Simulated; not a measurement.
# SeFBi2O6Br2Sc2, a composed functional: a self-consistent calculation at fixed positions

Program: an electronic-structure code (development build), plane waves with its own PAW datasets. The cell is a stack of two films. It was generated, and needn't be a real material.

## Input

Lengths are in Å, energies in eV and positions fractional. Keys for the starting density, mixing and convergence are left out.

```yaml
crystal:
  lattice:
    - [3.882392, 0.001943, -0.000643]
    - [0.004425, 8.844926, 0.004652]
    - [-0.001224, 0.003887, 7.388763]
  atoms:
    - { symbol: Se, position: [0.615086, 0.166627, 0.371015] }
    - { symbol: F, position: [0.563585, 0.704618, 0.35926] }
    - { symbol: Bi, position: [0.054397, 0.894286, 0.108957] }
    - { symbol: Bi, position: [0.96999, 0.454074, 0.123383] }
    - { symbol: O, position: [0.535473, 0.035855, 0.135406] }
    - { symbol: O, position: [0.106217, 0.00889, 0.373393] }
    - { symbol: O, position: [0.576431, 0.348474, 0.113949] }
    - { symbol: O, position: [0.024937, 0.34952, 0.359235] }
    - { symbol: Br, position: [0.3821, 0.741151, 0.883975] }
    - { symbol: Br, position: [0.891505, 0.38173, 0.669279] }
    - { symbol: O, position: [0.981659, 0.056719, 0.62137] }
    - { symbol: O, position: [0.38588, 0.090663, 0.879032] }
    - { symbol: Sc, position: [0.38408, 0.961158, 0.628364] }
    - { symbol: Sc, position: [0.862361, 0.17731, 0.912568] }
kpoints:
  mp_grid: { grid: [5, 2, 3], shift: [0.5, 0.5, 0.0] }
magnetization:
  spin_polarized: false
scf:
  occupations: { method: cold, width: 0.1093 }
  lower_state_search: "off"
hamiltonian:
  pseudopotentials: { kind: paw }
  xc: { exchange: pbe, correlation: none }
basis:
  ecutwfc: 420
```

## Result

- Free energy: -43786.8616 eV per cell, -3127.6330 eV per atom (its zero depends on the PAW datasets)
- Energy extrapolated to zero smearing: -43786.8581 eV per cell
- Valence electrons: 125
- k-points at the start of the run: 15
- Spin: not polarised

Electrons near each atom are the smooth valence density's integral over a sphere (radii in Å: Se 1.40, F 0.96, Bi 1.40, O 0.95, Br 1.40, Sc 1.40). The spheres may overlap, only waves up to 11 Å⁻¹ are summed, and the values aren't ionic charges.

| Atom | Electrons |
|---|---|
| Se 1 | 14.62 |
| F 2 | 6.57 |
| Bi 3 | 12.79 |
| Bi 4 | 13.40 |
| O 5 | 5.61 |
| O 6 | 5.56 |
| O 7 | 5.83 |
| O 8 | 5.59 |
| Br 9 | 6.25 |
| Br 10 | 6.07 |
| O 11 | 5.71 |
| O 12 | 5.69 |
| Sc 13 | 10.15 |
| Sc 14 | 9.76 |

Long-wave Fourier components of the smooth valence density, as its integral over the cell times exp(-iG·r), in electrons:

| h k l | d, Å | Re | Im |
|---|---|---|---|
| 0 1 0 | 8.845 | 27.4 | -22.8 |
| 0 0 1 | 7.389 | 8.46 | -20.6 |
| 0 1 1 | 5.673 | -9.76 | 9.63 |
| 0 1 -1 | 5.668 | -3.13 | -3.48 |
| 0 2 0 | 4.423 | 10.5 | 1.72 |
| 1 0 0 | 3.882 | 3.97 | 6.29 |
| 0 2 1 | 3.796 | 8.45 | 10.2 |
| 0 2 -1 | 3.793 | -5.59 | 8.54 |
| 0 0 2 | 3.694 | 1.05 | -0.83 |
| 1 1 0 | 3.556 | 7.22 | -13.6 |
| 1 -1 0 | 3.554 | -26.1 | -5.54 |
| 1 0 -1 | 3.437 | 0.03 | 0.07 |
| 1 0 1 | 3.436 | 16.4 | -1.50 |
| 0 1 2 | 3.410 | 12.4 | 3.08 |

This state isn't known to be the ground state.
